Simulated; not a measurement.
# OAg, PBE: a self-consistent calculation at fixed positions

Program: an electronic-structure code (development build), plane waves with its own PAW datasets. The system is an isolated atom, molecule or cluster in a periodic box.

## Input

Lengths are in Å, energies in eV and positions fractional. Keys for the starting density, mixing and convergence are left out.

```yaml
crystal:
  lattice:
    - [8.362323, 0.0, 0.0]
    - [0.0, 8.605525, 0.0]
    - [0.0, 0.0, 7.87037]
  atoms:
    - { symbol: O, position: [0.389545, 0.877735, 0.556841] }
    - { symbol: Ag, position: [0.338173, 0.74327, 0.804556] }
kpoints:
  mp_grid: { grid: [1, 1, 1], shift: [0.0, 0.0, 0.0] }
magnetization:
  spin_polarized: false
scf:
  occupations: { method: fermi_dirac }
  lower_state_search: "off"
hamiltonian:
  pseudopotentials: { kind: paw }
  xc: pbe
basis:
  ecutwfc: 420
```

## Result

- Free energy: -8151.5439 eV per cell, -4075.7720 eV per atom (its zero depends on the PAW datasets)
- Energy extrapolated to zero smearing: -8151.4301 eV per cell
- Valence electrons: 25
- k-points at the start of the run: 1
- Spin: not polarised

Electrons near each atom are the smooth valence density's integral over a sphere (radii in Å: O 0.95, Ag 1.40). The spheres may overlap, only waves up to 11 Å⁻¹ are summed, and the values aren't ionic charges.

| Atom | Electrons |
|---|---|
| O 1 | 5.22 |
| Ag 2 | 17.73 |

Long-wave Fourier components of the smooth valence density, as its integral over the cell times exp(-iG·r), in electrons:

| h k l | d, Å | Re | Im |
|---|---|---|---|
| 0 1 0 | 8.605 | 3.68 | 21.9 |
| 1 0 0 | 8.362 | -13.9 | -18.8 |
| 0 0 1 | 7.870 | 0.14 | 18.6 |
| 1 1 0 | 5.997 | 13.9 | -14.0 |
| 1 -1 0 | 5.997 | -19.6 | 9.81 |
| 0 1 1 | 5.808 | -21.1 | 2.60 |
| 0 1 -1 | 5.808 | 13.0 | 0.99 |
| 1 0 1 | 5.731 | 15.8 | -11.0 |
| 1 0 -1 | 5.731 | -13.4 | 8.52 |
| 1 1 1 | 4.770 | 14.3 | 15.2 |
| 1 1 -1 | 4.770 | -4.09 | -10.3 |
| 1 -1 1 | 4.770 | -7.79 | -11.7 |
| 1 -1 -1 | 4.770 | 9.22 | 16.8 |
| 0 2 0 | 4.303 | -15.0 | 3.99 |

This state isn't known to be the ground state.
